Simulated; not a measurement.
# Cl4Be2, a composed functional: a self-consistent calculation at fixed positions

Program: an electronic-structure code (development build), plane waves with its own PAW datasets. The cell is strained, with displaced atoms. It was generated, and needn't be a real material.

## Input

Lengths are in Å, energies in eV and positions fractional. Keys for the starting density, mixing and convergence are left out.

```yaml
crystal:
  lattice:
    - [-0.020448, 0.093514, 5.396859]
    - [5.380247, 0.132449, -0.020675]
    - [2.823236, 4.967056, -2.621041]
  atoms:
    - { symbol: Cl, position: [0.122741, 0.12326, 0.214389] }
    - { symbol: Cl, position: [0.901687, 0.93221, 0.755369] }
    - { symbol: Cl, position: [0.391382, 0.312538, 0.779649] }
    - { symbol: Cl, position: [0.590538, 0.68163, 0.234293] }
    - { symbol: Be, position: [0.21775, 0.99246, 0.003591] }
    - { symbol: Be, position: [0.741231, 0.961141, 0.01652] }
kpoints:
  mp_grid: { grid: [4, 4, 4], shift: [0.0, 0.5, 0.0] }
magnetization:
  spin_polarized: false
scf:
  occupations: { method: methfessel_paxton, width: 0.0535 }
  lower_state_search: "off"
hamiltonian:
  pseudopotentials: { kind: paw }
  xc:
    exchange: { pbe: { weight: 1.0, kappa: 0.644, mu: 0.188 } }
    correlation: lyp
basis:
  ecutwfc: 420
```

## Result

- Free energy: -4481.7627 eV per cell, -746.9604 eV per atom (its zero depends on the PAW datasets)
- Energy extrapolated to zero smearing: -4481.7627 eV per cell
- Valence electrons: 32
- k-points at the start of the run: 32
- Spin: not polarised

Electrons near each atom are the smooth valence density's integral over a sphere (radii in Å: Cl 1.28, Be 1.31). The spheres may overlap, only waves up to 11 Å⁻¹ are summed, and the values aren't ionic charges.

| Atom | Electrons |
|---|---|
| Cl 1 | 6.24 |
| Cl 2 | 6.27 |
| Cl 3 | 6.25 |
| Cl 4 | 6.30 |
| Be 5 | 2.60 |
| Be 6 | 2.13 |

Long-wave Fourier components of the smooth valence density, as its integral over the cell times exp(-iG·r), in electrons:

| h k l | d, Å | Re | Im |
|---|---|---|---|
| 0 0 1 | 4.941 | 5.20 | -0.01 |
| 0 1 1 | 4.823 | 6.39 | 0.25 |
| 1 0 0 | 4.807 | -0.34 | -1.18 |
| 1 0 -1 | 4.666 | 0.37 | -2.06 |
| 0 1 0 | 4.626 | 6.36 | -1.36 |
| 1 -1 -1 | 3.825 | -1.25 | -0.31 |
| 1 1 0 | 3.791 | 0.43 | -0.85 |
| 1 1 1 | 3.098 | -13.9 | 0.79 |
| 1 -1 -2 | 3.039 | -13.5 | -0.27 |
| 1 -1 0 | 3.010 | 13.1 | 0.81 |
| 1 1 -1 | 2.924 | 12.5 | -1.59 |
| 0 1 2 | 2.873 | -1.25 | -0.34 |
| 1 0 1 | 2.856 | -0.34 | 0.01 |
| 1 0 -2 | 2.768 | 0.30 | 1.31 |

This state isn't known to be the ground state.
